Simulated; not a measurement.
# Sb2Cd2Ni2, r2SCAN: a self-consistent calculation at fixed positions

Program: an electronic-structure code (development build), plane waves with its own PAW datasets. The cell is a known structure type with other elements put in, at an estimated volume. It was generated, and needn't be a real material.

## Input

Lengths are in Å, energies in eV and positions fractional. Keys for the starting density, mixing and convergence are left out.

```yaml
crystal:
  lattice:
    - [4.436224, 0.0, 0.0]
    - [0.0, 4.436224, 0.0]
    - [0.0, 0.0, 6.915029]
  atoms:
    - { symbol: Sb, position: [0.25, 0.25, 0.7292] }
    - { symbol: Sb, position: [0.75, 0.75, 0.2708] }
    - { symbol: Cd, position: [0.75, 0.25, 0.0] }
    - { symbol: Cd, position: [0.25, 0.75, 0.0] }
    - { symbol: Ni, position: [0.25, 0.25, 0.333] }
    - { symbol: Ni, position: [0.75, 0.75, 0.667] }
kpoints:
  mp_grid: { grid: [4, 4, 3], shift: [0.0, 0.0, 0.0] }
magnetization:
  spin_polarized: false
scf:
  occupations: { method: fermi_dirac }
  lower_state_search: "off"
hamiltonian:
  pseudopotentials: { kind: paw }
  xc: r2scan
basis:
  ecutwfc: 500
```

## Result

- Free energy: -41222.1614 eV per cell, -6870.3602 eV per atom (its zero depends on the PAW datasets)
- Energy extrapolated to zero smearing: -41222.0954 eV per cell
- Valence electrons: 106
- k-points at the start of the run: 12
- Spin: not polarised

Electrons near each atom are the smooth valence density's integral over a sphere (radii in Å: Sb 1.40, Cd 1.40, Ni 1.38). The spheres may overlap, only waves up to 11 Å⁻¹ are summed, and the values aren't ionic charges.

| Atom | Electrons |
|---|---|
| Sb 1 | 13.08 |
| Sb 2 | 13.08 |
| Cd 3 | 18.80 |
| Cd 4 | 18.80 |
| Ni 5 | 17.10 |
| Ni 6 | 17.10 |

Long-wave Fourier components of the smooth valence density, as its integral over the cell times exp(-iG·r), in electrons:

| h k l | d, Å | Re | Im |
|---|---|---|---|
| 0 0 1 | 6.915 | 16.2 | 0.00 |
| 0 1 1 | 3.734 | -5.22 | 0.00 |
| 0 1 -1 | 3.734 | 5.22 | 0.00 |
| 1 0 1 | 3.734 | -5.22 | 0.00 |
| 1 0 -1 | 3.734 | 5.22 | 0.00 |
| 0 0 2 | 3.458 | -4.31 | 0.00 |
| 1 1 0 | 3.137 | -18.5 | 0.00 |
| 1 -1 0 | 3.137 | 18.5 | 0.00 |
| 1 1 1 | 2.857 | 41.4 | 0.00 |
| 1 1 -1 | 2.857 | 41.4 | 0.00 |
| 1 -1 1 | 2.857 | -41.4 | 0.00 |
| 1 -1 -1 | 2.857 | -41.4 | 0.00 |
| 0 1 2 | 2.727 | 18.3 | 0.00 |
| 0 1 -2 | 2.727 | -18.3 | 0.00 |

This state isn't known to be the ground state.
